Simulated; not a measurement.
# O6Ti2Hg2, a composed functional: a self-consistent calculation at fixed positions

Program: an electronic-structure code (development build), plane waves with its own PAW datasets. The cell is a slab in vacuum. It was generated, and needn't be a real material.

## Input

Lengths are in Å, energies in eV and positions fractional. Keys for the starting density, mixing and convergence are left out.

```yaml
crystal:
  lattice:
    - [5.372681, 0.0, 0.0]
    - [-2.677376, 4.789556, 0.0]
    - [0.0, 0.0, 20.54181034]
  atoms:
    - { symbol: O, position: [0.51769, 0.499507, 0.55136475] }
    - { symbol: O, position: [0.966989, 0.438202, 0.51422548] }
    - { symbol: O, position: [0.245711, 0.261276, 0.41502708] }
    - { symbol: O, position: [0.780685, 0.822115, 0.43362315] }
    - { symbol: O, position: [0.251394, 0.795708, 0.41379021] }
    - { symbol: O, position: [0.404653, 0.933338, 0.52218003] }
    - { symbol: Ti, position: [0.652827, 0.265252, 0.58620979] }
    - { symbol: Ti, position: [0.323641, 0.599414, 0.47358707] }
    - { symbol: Hg, position: [0.685649, 0.319199, 0.42384437] }
    - { symbol: Hg, position: [0.998302, 0.960798, 0.5286328] }
kpoints:
  mp_grid: { grid: [4, 4, 1], shift: [0.0, 0.5, 0.0] }
magnetization:
  spin_polarized: false
scf:
  occupations: { method: methfessel_paxton, width: 0.1488 }
  lower_state_search: "off"
hamiltonian:
  pseudopotentials: { kind: paw }
  xc:
    exchange: { pbe: { weight: 1.0, kappa: 1.178, mu: 0.2493 } }
    correlation: { pbe: { weight: 1.0, beta: 0.0404 } }
efield:
  axis: 3
  dipole_correction: true
basis:
  ecutwfc: 420
```

## Result

- Free energy: -36252.6458 eV per cell, -3625.2646 eV per atom (its zero depends on the PAW datasets)
- Energy extrapolated to zero smearing: -36252.6436 eV per cell
- Valence electrons: 100
- k-points at the start of the run: 8
- Spin: not polarised

Electrons near each atom are the smooth valence density's integral over a sphere (radii in Å: O 0.95, Ti 1.40, Hg 1.40). The spheres may overlap, only waves up to 11 Å⁻¹ are summed, and the values aren't ionic charges.

| Atom | Electrons |
|---|---|
| O 1 | 5.59 |
| O 2 | 5.67 |
| O 3 | 5.43 |
| O 4 | 5.41 |
| O 5 | 5.51 |
| O 6 | 5.61 |
| Ti 7 | 10.92 |
| Ti 8 | 11.96 |
| Hg 9 | 18.35 |
| Hg 10 | 18.48 |

Long-wave Fourier components of the smooth valence density, as its integral over the cell times exp(-iG·r), in electrons:

| h k l | d, Å | Re | Im |
|---|---|---|---|
| 0 0 1 | 20.542 | -92.0 | -6.84 |
| 0 0 2 | 10.271 | 70.5 | 11.2 |
| 0 0 3 | 6.847 | -41.9 | -11.3 |
| 0 0 4 | 5.136 | 14.0 | 6.88 |
| 0 1 0 | 4.790 | -1.48 | -9.59 |
| 1 0 0 | 4.690 | -3.04 | 7.24 |
| 1 -1 0 | 4.682 | -3.25 | -12.6 |
| 0 1 1 | 4.664 | 0.85 | 10.8 |
| 0 1 -1 | 4.664 | 0.87 | 3.53 |
| 1 0 1 | 4.572 | -0.17 | -4.27 |
| 1 0 -1 | 4.572 | 3.36 | -7.09 |
| 1 -1 1 | 4.565 | 2.02 | 13.1 |
| 1 -1 -1 | 4.565 | 1.95 | 7.68 |
| 0 1 2 | 4.341 | 0.96 | -7.61 |

This state isn't known to be the ground state.
